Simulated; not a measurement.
# Sb4Eu4Mn4F4, PBE: a self-consistent calculation at fixed positions

Program: an electronic-structure code (development build), plane waves with its own PAW datasets. The cell is disordered. It was generated, and needn't be a real material.

## Input

Lengths are in Å, energies in eV and positions fractional. Keys for the starting density, mixing and convergence are left out.

```yaml
crystal:
  lattice:
    - [8.01619, -1.23938, -0.548264]
    - [-0.853574, 6.333746, 0.786851]
    - [-0.220284, 1.135827, 7.657304]
  atoms:
    - { symbol: Sb, position: [0.821466, 0.839963, 0.092725] }
    - { symbol: Sb, position: [0.261883, 0.49664, 0.115865] }
    - { symbol: Sb, position: [0.422807, 0.225699, 0.580409] }
    - { symbol: Sb, position: [0.915097, 0.166722, 0.767347] }
    - { symbol: Eu, position: [0.398682, 0.01805, 0.157237] }
    - { symbol: Eu, position: [0.510368, 0.773038, 0.803497] }
    - { symbol: Eu, position: [0.060126, 0.064229, 0.387813] }
    - { symbol: Eu, position: [0.927162, 0.66355, 0.783904] }
    - { symbol: Mn, position: [0.694887, 0.112597, 0.461888] }
    - { symbol: Mn, position: [0.079938, 0.581981, 0.366296] }
    - { symbol: Mn, position: [0.794753, 0.262754, 0.107796] }
    - { symbol: Mn, position: [0.698546, 0.585185, 0.430187] }
    - { symbol: F, position: [0.25693, 0.344782, 0.867565] }
    - { symbol: F, position: [0.593482, 0.408635, 0.781605] }
    - { symbol: F, position: [0.092591, 0.9448, 0.98504] }
    - { symbol: F, position: [0.182737, 0.104713, 0.774105] }
kpoints:
  mp_grid: { grid: [3, 3, 3], shift: [0.5, 0.0, 0.5] }
magnetization:
  spin_polarized: false
scf:
  occupations: { method: fermi_dirac }
  lower_state_search: "off"
hamiltonian:
  pseudopotentials: { kind: paw }
  xc: pbe
basis:
  ecutwfc: 420
```

## Result

- Free energy: -79795.3162 eV per cell, -4987.2073 eV per atom (its zero depends on the PAW datasets)
- Energy extrapolated to zero smearing: -79793.3424 eV per cell
- Valence electrons: 216
- k-points at the start of the run: 14
- Spin: not polarised

Electrons near each atom are the smooth valence density's integral over a sphere (radii in Å: Sb 1.40, Eu 1.40, Mn 1.40, F 0.96). The spheres may overlap, only waves up to 11 Å⁻¹ are summed, and the values aren't ionic charges.

| Atom | Electrons |
|---|---|
| Sb 1 | 13.13 |
| Sb 2 | 13.07 |
| Sb 3 | 13.01 |
| Sb 4 | 13.04 |
| Eu 5 | 14.65 |
| Eu 6 | 14.71 |
| Eu 7 | 14.77 |
| Eu 8 | 14.73 |
| Mn 9 | 14.09 |
| Mn 10 | 13.93 |
| Mn 11 | 14.03 |
| Mn 12 | 13.95 |
| F 13 | 6.66 |
| F 14 | 6.64 |
| F 15 | 6.71 |
| F 16 | 6.71 |

Long-wave Fourier components of the smooth valence density, as its integral over the cell times exp(-iG·r), in electrons:

| h k l | d, Å | Re | Im |
|---|---|---|---|
| 1 0 0 | 7.776 | 14.5 | 12.8 |
| 0 0 1 | 7.452 | 4.77 | 0.39 |
| 0 1 0 | 5.973 | 12.3 | -13.7 |
| 1 -1 0 | 5.507 | 8.98 | -4.84 |
| 1 0 -1 | 5.499 | 8.30 | -3.20 |
| 0 1 1 | 5.351 | 4.61 | 9.53 |
| 1 0 1 | 5.269 | 1.26 | -18.1 |
| 1 -1 -1 | 5.103 | -0.56 | -3.42 |
| 1 1 0 | 4.220 | -4.55 | 5.88 |
| 0 1 -1 | 4.184 | 0.77 | 14.2 |
| 1 -1 1 | 3.966 | 3.36 | 34.5 |
| 1 1 1 | 3.937 | 15.7 | -3.08 |
| 2 0 0 | 3.888 | -3.21 | 5.45 |
| 2 -1 0 | 3.753 | 8.45 | -7.63 |

This state isn't known to be the ground state.
